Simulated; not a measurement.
# CuSe, a composed functional: a self-consistent calculation at fixed positions

Program: an electronic-structure code (development build), plane waves with its own PAW datasets. The cell is a known structure type with other elements put in, then strained and with its atoms displaced. It was generated, and needn't be a real material.

## Input

Lengths are in Å, energies in eV and positions fractional. Keys for the starting density, mixing and convergence are left out.

```yaml
crystal:
  lattice:
    - [0.011764, 2.703972, 2.704821]
    - [2.687782, 0.000782, 2.715803]
    - [2.697598, 2.724769, -0.009034]
  atoms:
    - { symbol: Cu, position: [0.027702, 0.990584, 0.986576] }
    - { symbol: Se, position: [0.251584, 0.255564, 0.234122] }
kpoints:
  mp_grid: { grid: [4, 4, 4], shift: [0, 0, 0] }
magnetization:
  spin_polarized: false
scf:
  occupations: { method: fermi_dirac }
hamiltonian:
  pseudopotentials: { kind: paw }
  xc: { preset: r2scan0, exx: 0.201 }
basis:
  ecutwfc: 500
```

## Result

The hybrid ran on the mesh above. Its free energy and density were then corrected to a 6×6×6 mesh, by adding the change that an r2SCAN run showed between the two meshes.

- Free energy: -12107.1736 eV per cell, -6053.5868 eV per atom (its zero depends on the PAW datasets)
- Valence electrons: 35
- k-points at the start of the run: 36
- Spin: not polarised

Electrons near each atom are the smooth valence density's integral over a sphere (radii in Å: Cu 1.40, Se 1.40). The spheres may overlap, only waves up to 11 Å⁻¹ are summed, and the values aren't ionic charges.

| Atom | Electrons |
|---|---|
| Cu 1 | 18.80 |
| Se 2 | 15.16 |

Long-wave Fourier components of the smooth valence density, as the integral over the cell of the density times exp(-iG·r), in electrons:

| h k l | d, Å | Re | Im |
|---|---|---|---|
| 0 0 1 | 3.139 | 15.9 | -9.85 |
| 1 1 1 | 3.125 | 14.2 | 10.7 |
| 0 1 0 | 3.124 | 14.4 | -10.2 |
| 1 0 0 | 3.107 | 14.5 | -13.7 |
| 1 1 0 | 2.715 | 3.68 | -1.13 |
| 1 0 1 | 2.714 | 3.75 | -2.16 |
| 0 1 1 | 2.687 | 3.65 | 1.32 |
| 0 1 -1 | 1.926 | 18.5 | -1.28 |
| 1 1 2 | 1.917 | 18.4 | 1.73 |
| 2 1 1 | 1.912 | 18.2 | -1.91 |
| 1 2 1 | 1.910 | 18.4 | 0.46 |
| 1 0 -1 | 1.909 | 18.0 | -3.63 |
| 1 -1 0 | 1.902 | 18.1 | -2.35 |
| 1 0 2 | 1.642 | 8.35 | 6.05 |

This state isn't known to be the ground state.
